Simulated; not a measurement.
# Ni10Sm2, PBE: a self-consistent calculation at fixed positions

Program: an electronic-structure code (development build), plane waves with its own PAW datasets. The cell matches entry 1538093 of the Crystallography Open Database, at 1.011 times its volume per atom.

## Input

Lengths are in Å, energies in eV and positions fractional. Keys for the starting density, mixing and convergence are left out.

```yaml
crystal:
  lattice:
    - [2.47062936, 4.27925649, 0.0]
    - [7.41188807, -4.27925649, 0.0]
    - [0.0, 0.0, 3.98792894]
  atoms:
    - { symbol: Ni, position: [0.0, 0.3333, 0.0], spin: 2.0 }
    - { symbol: Ni, position: [0.5, 0.8333, 0.0], spin: 2.0 }
    - { symbol: Ni, position: [0.49995, 0.16665, 0.0], spin: 2.0 }
    - { symbol: Ni, position: [0.99995, 0.66665, 0.0], spin: 2.0 }
    - { symbol: Sm, position: [0.0, 0.0, 0.0], spin: 5.0 }
    - { symbol: Sm, position: [0.5, 0.5, 0.0], spin: 5.0 }
    - { symbol: Ni, position: [0.25, 0.25, 0.5], spin: 2.0 }
    - { symbol: Ni, position: [0.75, 0.75, 0.5], spin: 2.0 }
    - { symbol: Ni, position: [0.0, 0.5, 0.5], spin: 2.0 }
    - { symbol: Ni, position: [0.5, 0.0, 0.5], spin: 2.0 }
    - { symbol: Ni, position: [0.25, 0.75, 0.5], spin: 2.0 }
    - { symbol: Ni, position: [0.75, 0.25, 0.5], spin: 2.0 }
kpoints:
  mp_grid: { grid: [4, 2, 5], shift: [0.5, 0.5, 0.0] }
magnetization:
  spin_polarized: true
scf:
  occupations: { method: fermi_dirac }
hamiltonian:
  pseudopotentials: { kind: paw }
  xc: pbe
basis:
  ecutwfc: 420
```

## Result

- Free energy: -74889.0707 eV per cell, -6240.7559 eV per atom (its zero depends on the PAW datasets)
- Energy extrapolated to zero smearing: -74888.6672 eV per cell
- Valence electrons: 212
- k-points at the start of the run: 20 (the crystal's symmetry wasn't imposed)
- Spin: collinear

Electrons near each atom are the smooth valence density's integral over a sphere (radii in Å: Ni 1.38, Sm 1.40). The spheres may overlap, only waves up to 11 Å⁻¹ are summed, and the values aren't ionic charges. The spin moments are the program's own, from other spheres that don't overlap.

| Atom | Electrons | Spin moment, μB |
|---|---|---|
| Ni 1 | 17.86 | -0.44 |
| Ni 2 | 17.86 | -0.44 |
| Ni 3 | 17.86 | -0.44 |
| Ni 4 | 17.86 | -0.44 |
| Sm 5 | 13.81 | 5.38 |
| Sm 6 | 13.81 | 5.38 |
| Ni 7 | 17.84 | -0.46 |
| Ni 8 | 17.84 | -0.46 |
| Ni 9 | 17.84 | -0.46 |
| Ni 10 | 17.84 | -0.46 |
| Ni 11 | 17.84 | -0.46 |
| Ni 12 | 17.84 | -0.46 |

Long-wave Fourier components of the smooth valence density, as its integral over the cell times exp(-iG·r), in electrons:

| h k l | d, Å | Re | Im |
|---|---|---|---|
| 1 -1 0 | 4.279 | -39.3 | 0.00 |
| 1 1 0 | 4.279 | -39.3 | -0.01 |
| 0 2 0 | 4.279 | -39.3 | -0.01 |
| 0 0 1 | 3.988 | -8.40 | 0.00 |
| 1 -1 1 | 2.917 | 17.0 | 0.00 |
| 1 -1 -1 | 2.917 | 16.9 | 0.00 |
| 1 1 1 | 2.917 | 16.9 | -0.01 |
| 1 1 -1 | 2.917 | 16.9 | -0.01 |
| 0 2 1 | 2.917 | 16.9 | -0.01 |
| 0 2 -1 | 2.917 | 16.9 | -0.01 |
| 2 0 0 | 2.471 | 38.3 | 0.02 |
| 1 -3 0 | 2.471 | 38.3 | -0.02 |
| 1 3 0 | 2.471 | 38.3 | 0.03 |
| 2 -2 0 | 2.140 | 55.4 | 0.00 |

This state isn't known to be the ground state. An open f shell has many self-consistent states, and a run often ends in a higher one.
